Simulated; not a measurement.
# Ni3BPr, PBE: a self-consistent calculation at fixed positions

Program: an electronic-structure code (development build), plane waves with its own PAW datasets. The cell is a known structure type with other elements put in, then strained and with its atoms displaced. It was generated, and needn't be a real material.

## Input

Lengths are in Å, energies in eV and positions fractional. Keys for the starting density, mixing and convergence are left out.

```yaml
crystal:
  lattice:
    - [3.800433, 0.022125, -0.009516]
    - [0.022125, 3.937332, 0.089872]
    - [-0.012055, 0.113853, 4.673264]
  atoms:
    - { symbol: Ni, position: [0.036198, 0.504094, 0.488154] }
    - { symbol: Ni, position: [0.453058, 0.986876, 0.500745] }
    - { symbol: B, position: [0.509154, 0.489075, 0.636122] }
    - { symbol: Pr, position: [0.947514, 0.050657, 0.004401] }
    - { symbol: Ni, position: [0.479311, 0.513299, 0.110254] }
kpoints:
  mp_grid: { grid: [5, 5, 4], shift: [0.5, 0.0, 0.5] }
magnetization:
  spin_polarized: false
scf:
  occupations: { method: fermi_dirac }
  lower_state_search: "off"
hamiltonian:
  pseudopotentials: { kind: paw }
  xc: pbe
basis:
  ecutwfc: 420
```

## Result

- Free energy: -24610.7851 eV per cell, -4922.1570 eV per atom (its zero depends on the PAW datasets)
- Energy extrapolated to zero smearing: -24610.5752 eV per cell
- Valence electrons: 70
- k-points at the start of the run: 50
- Spin: not polarised

Electrons near each atom are the smooth valence density's integral over a sphere (radii in Å: Ni 1.38, B 1.15, Pr 1.40). The spheres may overlap, only waves up to 11 Å⁻¹ are summed, and the values aren't ionic charges.

| Atom | Electrons |
|---|---|
| Ni 1 | 17.96 |
| Ni 2 | 17.83 |
| B 3 | 2.95 |
| Pr 4 | 10.53 |
| Ni 5 | 17.80 |

Long-wave Fourier components of the smooth valence density, as its integral over the cell times exp(-iG·r), in electrons:

| h k l | d, Å | Re | Im |
|---|---|---|---|
| 0 0 1 | 4.669 | -12.1 | -9.82 |
| 0 1 0 | 3.934 | -9.76 | 0.34 |
| 1 0 0 | 3.800 | -9.42 | -7.17 |
| 0 1 1 | 3.081 | -3.41 | 6.22 |
| 1 0 -1 | 2.955 | -3.18 | 1.03 |
| 0 1 -1 | 2.941 | -5.14 | -10.7 |
| 1 0 1 | 2.940 | -5.88 | 13.7 |
| 1 1 0 | 2.749 | -5.63 | -0.85 |
| 1 -1 0 | 2.717 | -7.72 | 5.36 |
| 1 1 1 | 2.400 | 35.7 | -4.40 |
| 1 -1 -1 | 2.387 | 32.8 | 10.4 |
| 1 1 -1 | 2.340 | 33.8 | 8.03 |
| 0 0 2 | 2.335 | 29.0 | -10.9 |
| 1 -1 1 | 2.312 | 35.7 | -1.83 |

This state isn't known to be the ground state.
